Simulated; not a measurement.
# Pr2Al2Rh2, PBE +U: a self-consistent calculation at fixed positions

Program: an electronic-structure code (development build), plane waves with its own PAW datasets. The cell is a known structure type with other elements put in, at an estimated volume. It was generated, and needn't be a real material.

## Input

Lengths are in Å, energies in eV and positions fractional. Keys for the starting density, mixing and convergence are left out.

```yaml
crystal:
  lattice:
    - [0.0, 4.183329, 0.0]
    - [4.183329, 0.0, 0.0]
    - [2.091664, 2.091664, -7.199901]
  atoms:
    - { symbol: Pr, position: [0.5829, 0.5829, 0.8342], spin: 2.0 }
    - { symbol: Pr, position: [0.3329, 0.8329, 0.3342], spin: 2.0 }
    - { symbol: Al, position: [0.1686, 0.1686, 0.6628] }
    - { symbol: Al, position: [0.9186, 0.4186, 0.1628] }
    - { symbol: Rh, position: [0.0, 0.0, 0.0], spin: 1.0 }
    - { symbol: Rh, position: [0.75, 0.25, 0.5], spin: 1.0 }
kpoints:
  mp_grid: { grid: [5, 5, 3], shift: [0.0, 0.0, 0.5] }
magnetization:
  spin_polarized: true
scf:
  occupations: { method: gaussian, width: 0.0133 }
hamiltonian:
  pseudopotentials: { kind: paw }
  xc: pbe
  hubbard:
    sites: [{ species: Pr, l: f, u_eff: 4.52 }]
    projectors: all-electron-ortho-atomic
basis:
  ecutwfc: 420
```

## Result

- Free energy: -27752.1532 eV per cell, -4625.3589 eV per atom (its zero depends on the PAW datasets)
- Energy extrapolated to zero smearing: -27752.1529 eV per cell
- Valence electrons: 66
- k-points at the start of the run: 24
- Spin: collinear
- Total spin moment of the cell: about 4.5 μB

Electrons near each atom are the smooth valence density's integral over a sphere (radii in Å: Pr 1.40, Al 1.40, Rh 1.40). The spheres may overlap, only waves up to 11 Å⁻¹ are summed, and the values aren't ionic charges. The spin moments are the program's own, from other spheres that don't overlap.

| Atom | Electrons | Spin moment, μB |
|---|---|---|
| Pr 1 | 10.39 | 2.03 |
| Pr 2 | 10.39 | 2.03 |
| Al 3 | 2.53 | 0.02 |
| Al 4 | 2.53 | 0.02 |
| Rh 5 | 16.46 | -0.01 |
| Rh 6 | 16.46 | -0.01 |

Long-wave Fourier components of the smooth valence density, as its integral over the cell times exp(-iG·r), in electrons:

| h k l | d, Å | Re | Im |
|---|---|---|---|
| 0 1 0 | 4.017 | 9.74 | -4.12 |
| 0 1 1 | 4.017 | 9.74 | 4.12 |
| 1 0 0 | 4.017 | 4.12 | 9.74 |
| 1 0 1 | 4.017 | 4.12 | -9.74 |
| 0 0 2 | 3.600 | 16.9 | 10.5 |
| 0 1 2 | 3.154 | 4.51 | -16.5 |
| 0 1 -1 | 3.154 | 4.52 | 16.5 |
| 1 0 2 | 3.154 | 16.5 | 4.51 |
| 1 0 -1 | 3.154 | 16.5 | -4.52 |
| 1 -1 1 | 2.736 | 24.2 | 8.88 |
| 1 -1 -1 | 2.736 | 24.2 | -8.88 |
| 1 1 0 | 2.736 | 24.2 | -8.88 |
| 1 1 2 | 2.736 | 24.2 | 8.88 |
| 0 1 3 | 2.372 | 13.5 | 9.63 |

This state isn't known to be the ground state. An open f shell has many self-consistent states, and a run often ends in a higher one.
